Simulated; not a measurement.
# Cm2O4, r2SCAN +U: a self-consistent calculation at fixed positions

Program: an electronic-structure code (development build), plane waves with its own PAW datasets. The cell is a known structure type with other elements put in, at an estimated volume. It was generated, and needn't be a real material.

## Input

Lengths are in Å, energies in eV and positions fractional. Keys for the starting density, mixing and convergence are left out.

```yaml
crystal:
  lattice:
    - [2.67163434, 2.67163434, 0.0]
    - [-2.67163434, 2.67163434, 0.0]
    - [0.0, 0.0, 5.34326868]
  atoms:
    - { symbol: Cm, position: [0.0, 0.0, 0.0], spin: 4.2 }
    - { symbol: Cm, position: [0.5, 0.5, 0.5], spin: -4.2 }
    - { symbol: O, position: [0.5, 0.0, 0.25] }
    - { symbol: O, position: [0.0, 0.5, 0.75] }
    - { symbol: O, position: [0.5, 0.0, 0.75] }
    - { symbol: O, position: [0.0, 0.5, 0.25] }
  symmetry: { detect: false, time_reversal: true }
kpoints:
  mp_grid: { grid: [5, 5, 4], shift: [0.5, 0.5, 0.5] }
magnetization:
  spin_polarized: true
scf:
  occupations: { method: gaussian, width: 0.0172 }
hamiltonian:
  pseudopotentials: { kind: paw }
  xc: r2scan
  hubbard:
    projectors: all-electron-ortho-atomic
    sites: [{ species: Cm, l: f, u_eff: 4.05 }]
basis:
  ecutwfc: 500
```

## Result

- Free energy: -34678.6301 eV per cell, -5779.7717 eV per atom (its zero depends on the PAW datasets)
- Energy extrapolated to zero smearing: -34678.6297 eV per cell
- Valence electrons: 60
- k-points at the start of the run: 50
- Spin: collinear
- Total spin moment of the cell: about -12.0 μB

Electrons near each atom are the smooth valence density's integral over a sphere (radii in Å: Cm 1.40, O 0.95). The spheres may overlap, only waves up to 11 Å⁻¹ are summed, and the values aren't ionic charges. The spin moments are the program's own, from other spheres that don't overlap.

| Atom | Electrons | Spin moment, μB |
|---|---|---|
| Cm 1 | 15.50 | -6.12 |
| Cm 2 | 15.50 | -6.12 |
| O 3 | 5.74 | 0.32 |
| O 4 | 5.74 | 0.32 |
| O 5 | 5.74 | 0.32 |
| O 6 | 5.74 | 0.32 |

Long-wave Fourier components of the smooth valence density, as its integral over the cell times exp(-iG·r), in electrons:

| h k l | d, Å | Re | Im |
|---|---|---|---|
| 0 1 1 | 3.085 | 19.7 | 0.00 |
| 0 1 -1 | 3.085 | 19.7 | 0.00 |
| 1 0 1 | 3.085 | 19.7 | 0.00 |
| 1 0 -1 | 3.085 | 19.7 | 0.00 |
| 0 0 2 | 2.672 | 0.03 | 0.00 |
| 1 1 0 | 2.672 | 0.04 | 0.00 |
| 1 -1 0 | 2.672 | 0.04 | 0.00 |
| 0 2 0 | 1.889 | 20.9 | 0.00 |
| 1 1 2 | 1.889 | 20.9 | 0.00 |
| 1 1 -2 | 1.889 | 20.9 | 0.00 |
| 1 -1 2 | 1.889 | 20.9 | 0.00 |
| 1 -1 -2 | 1.889 | 20.9 | 0.00 |
| 2 0 0 | 1.889 | 20.9 | 0.00 |
| 0 1 3 | 1.611 | 6.63 | 0.00 |

This state isn't known to be the ground state. An open f shell has many self-consistent states, and a run often ends in a higher one.
